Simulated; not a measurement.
# As2CaZn2Se, r2SCAN: a self-consistent calculation at fixed positions

Program: an electronic-structure code (development build), plane waves with its own PAW datasets. The cell is a crystal's, with a point defect. It was generated, and needn't be a real material.

## Input

Lengths are in Å, energies in eV and positions fractional. Keys for the starting density, mixing and convergence are left out.

```yaml
crystal:
  lattice:
    - [4.391115, 0.013873, 0.014417]
    - [-2.183543, 3.845494, 0.015525]
    - [0.024282, 0.044214, 7.525186]
  atoms:
    - { symbol: As, position: [0.323611, 0.683274, 0.284627] }
    - { symbol: As, position: [0.657482, 0.344499, 0.729979] }
    - { symbol: Ca, position: [0.010636, 0.949722, 0.981315] }
    - { symbol: Zn, position: [0.318186, 0.663509, 0.594542] }
    - { symbol: Zn, position: [0.662111, 0.290291, 0.334589] }
    - { symbol: Se, position: [0.968978, 0.090846, 0.519196] }
kpoints:
  mp_grid: { grid: [5, 5, 3], shift: [0.0, 0.0, 0.5] }
magnetization:
  spin_polarized: false
scf:
  occupations: { method: fermi_dirac, width: 0.1219 }
  lower_state_search: "off"
hamiltonian:
  pseudopotentials: { kind: paw }
  xc: r2scan
basis:
  ecutwfc: 500
```

## Result

- Free energy: -23680.4542 eV per cell, -3946.7424 eV per atom (its zero depends on the PAW datasets)
- Energy extrapolated to zero smearing: -23680.3771 eV per cell
- Valence electrons: 80
- k-points at the start of the run: 38
- Spin: not polarised

Electrons near each atom are the smooth valence density's integral over a sphere (radii in Å: As 1.40, Ca 1.40, Zn 1.40, Se 1.40). The spheres may overlap, only waves up to 11 Å⁻¹ are summed, and the values aren't ionic charges.

| Atom | Electrons |
|---|---|
| As 1 | 14.23 |
| As 2 | 14.05 |
| Ca 3 | 8.31 |
| Zn 4 | 11.53 |
| Zn 5 | 11.38 |
| Se 6 | 15.24 |

Long-wave Fourier components of the smooth valence density, as its integral over the cell times exp(-iG·r), in electrons:

| h k l | d, Å | Re | Im |
|---|---|---|---|
| 0 0 1 | 7.525 | -25.8 | -0.34 |
| 0 1 0 | 3.852 | -1.72 | -4.71 |
| 1 0 0 | 3.825 | -1.64 | 0.71 |
| 1 -1 0 | 3.805 | -8.68 | 5.35 |
| 0 0 2 | 3.762 | -4.35 | 0.08 |
| 0 1 1 | 3.445 | 10.2 | 4.70 |
| 1 0 1 | 3.426 | -5.76 | 4.15 |
| 0 1 -1 | 3.413 | -4.78 | 5.69 |
| 1 -1 -1 | 3.396 | -1.27 | -20.6 |
| 1 -1 1 | 3.395 | 14.3 | -6.95 |
| 1 0 -1 | 3.394 | 9.47 | -1.69 |
| 0 1 2 | 2.708 | 26.8 | 3.11 |
| 1 0 2 | 2.698 | 17.5 | -6.60 |
| 0 1 -2 | 2.676 | 15.0 | 1.32 |

This state isn't known to be the ground state.
